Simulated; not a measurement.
# Ru4Nd2, PBE: a self-consistent calculation at fixed positions

Program: an electronic-structure code (development build), plane waves with its own PAW datasets. The cell is a known structure type with other elements put in, then strained and with its atoms displaced. It was generated, and needn't be a real material.

## Input

Lengths are in Å, energies in eV and positions fractional. Keys for the starting density, mixing and convergence are left out.

```yaml
crystal:
  lattice:
    - [4.139983, 0.015133, 0.013495]
    - [0.015133, 4.115605, -0.051321]
    - [0.022117, -0.084109, 6.756148]
  atoms:
    - { symbol: Ru, position: [0.00233, 0.559453, 0.812163], spin: 2.0 }
    - { symbol: Ru, position: [0.474142, 0.997358, 0.179959], spin: -2.0 }
    - { symbol: Nd, position: [0.011011, 0.447469, 0.303816], spin: 3.0 }
    - { symbol: Nd, position: [0.518092, 0.952032, 0.688481], spin: -3.0 }
    - { symbol: Ru, position: [0.978691, 0.002626, 0.998499], spin: 2.0 }
    - { symbol: Ru, position: [0.522839, 0.444994, 0.969106], spin: -2.0 }
kpoints:
  mp_grid: { grid: [4, 5, 3], shift: [0.0, 0.0, 0.0] }
magnetization:
  spin_polarized: true
scf:
  occupations: { method: gaussian, width: 0.0235 }
hamiltonian:
  pseudopotentials: { kind: paw }
  xc: pbe
basis:
  ecutwfc: 420
```

## Result

- Free energy: -38173.7775 eV per cell, -6362.2963 eV per atom (its zero depends on the PAW datasets)
- Energy extrapolated to zero smearing: -38173.7764 eV per cell
- Valence electrons: 92
- k-points at the start of the run: 31
- Spin: collinear
- Total spin moment of the cell: about 0.0 μB

Electrons near each atom are the smooth valence density's integral over a sphere (radii in Å: Ru 1.40, Nd 1.40). The spheres may overlap, only waves up to 11 Å⁻¹ are summed, and the values aren't ionic charges. The spin moments are the program's own, from other spheres that don't overlap.

| Atom | Electrons | Spin moment, μB |
|---|---|---|
| Ru 1 | 15.85 | 0.09 |
| Ru 2 | 15.58 | -0.16 |
| Nd 3 | 11.72 | 3.07 |
| Nd 4 | 11.81 | -3.02 |
| Ru 5 | 15.91 | -0.05 |
| Ru 6 | 15.78 | 0.03 |

Long-wave Fourier components of the smooth valence density, as its integral over the cell times exp(-iG·r), in electrons:

| h k l | d, Å | Re | Im |
|---|---|---|---|
| 0 0 1 | 6.755 | 31.7 | 2.98 |
| 1 0 0 | 4.140 | 0.17 | 1.60 |
| 0 1 0 | 4.115 | 1.66 | 0.08 |
| 0 1 -1 | 3.554 | 8.80 | 5.00 |
| 1 0 1 | 3.540 | -3.05 | 5.35 |
| 1 0 -1 | 3.519 | 3.26 | -1.26 |
| 0 1 1 | 3.476 | -6.14 | -9.57 |
| 0 0 2 | 3.377 | -5.31 | 2.98 |
| 1 1 0 | 2.929 | -11.8 | 2.14 |
| 1 -1 0 | 2.908 | -12.1 | -2.79 |
| 1 1 -1 | 2.700 | 19.4 | 2.14 |
| 1 -1 1 | 2.692 | 15.4 | -4.02 |
| 1 1 1 | 2.675 | 8.92 | 6.18 |
| 1 -1 -1 | 2.649 | 10.3 | -7.76 |

This state isn't known to be the ground state. An open f shell has many self-consistent states, and a run often ends in a higher one.
